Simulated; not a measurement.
# Ag6Sb2, r2SCAN0: a self-consistent calculation at fixed positions

Program: an electronic-structure code (development build), plane waves with its own PAW datasets. The cell is strained, with displaced atoms. It was generated, and needn't be a real material.

## Input

Lengths are in Å, energies in eV and positions fractional. Keys for the starting density, mixing and convergence are left out.

```yaml
crystal:
  lattice:
    - [6.003456, -0.055224, 0.133746]
    - [-0.044714, 4.879434, -0.039038]
    - [0.117, -0.042178, 5.188426]
  atoms:
    - { symbol: Ag, position: [0.264913, 0.983452, 0.810779] }
    - { symbol: Ag, position: [0.73246, 0.976134, 0.836705] }
    - { symbol: Ag, position: [0.716776, 0.502457, 0.142869] }
    - { symbol: Ag, position: [0.240434, 0.516085, 0.155137] }
    - { symbol: Sb, position: [0.994446, 0.988703, 0.331154] }
    - { symbol: Sb, position: [0.49517, 0.489235, 0.675265] }
    - { symbol: Ag, position: [0.999321, 0.494053, 0.687497] }
    - { symbol: Ag, position: [0.474211, 0.004265, 0.35822] }
kpoints:
  mp_grid: { grid: [2, 3, 2], shift: [0, 0, 0] }
magnetization:
  spin_polarized: false
scf:
  occupations: { method: gaussian, width: 0.2404 }
hamiltonian:
  pseudopotentials: { kind: paw }
  xc: r2scan0
basis:
  ecutwfc: 500
```

## Result

The hybrid ran on the mesh above. Its free energy and density were then corrected to a 3×4×4 mesh, by adding the change that an r2SCAN run showed between the two meshes.

- Free energy: -58617.8562 eV per cell, -7327.2320 eV per atom (its zero depends on the PAW datasets)
- Valence electrons: 144
- k-points at the start of the run: 8
- Spin: not polarised

Electrons near each atom are the smooth valence density's integral over a sphere (radii in Å: Ag 1.40, Sb 1.40). The spheres may overlap, only waves up to 11 Å⁻¹ are summed, and the values aren't ionic charges.

| Atom | Electrons |
|---|---|
| Ag 1 | 18.16 |
| Ag 2 | 18.10 |
| Ag 3 | 18.10 |
| Ag 4 | 18.11 |
| Sb 5 | 13.12 |
| Sb 6 | 13.19 |
| Ag 7 | 18.07 |
| Ag 8 | 18.13 |

Long-wave Fourier components of the smooth valence density, as its integral over the cell times exp(-iG·r), in electrons:

| h k l | d, Å | Re | Im |
|---|---|---|---|
| 1 0 0 | 5.998 | -5.71 | -2.98 |
| 0 0 1 | 5.184 | 5.92 | 5.46 |
| 0 1 0 | 4.878 | -0.18 | 4.96 |
| 1 0 1 | 4.012 | -0.76 | 9.41 |
| 1 0 -1 | 3.838 | 1.47 | -0.80 |
| 1 -1 0 | 3.818 | -9.24 | -2.58 |
| 1 1 0 | 3.752 | -8.26 | -0.66 |
| 0 1 -1 | 3.580 | -7.71 | -2.82 |
| 0 1 1 | 3.526 | -8.41 | 8.75 |
| 1 -1 1 | 3.136 | 3.50 | -1.41 |
| 1 1 1 | 3.063 | 5.89 | -5.46 |
| 1 1 -1 | 3.017 | 3.37 | 8.22 |
| 1 -1 -1 | 3.017 | 5.11 | 7.21 |
| 2 0 0 | 2.999 | -6.59 | -1.75 |

This state isn't known to be the ground state.
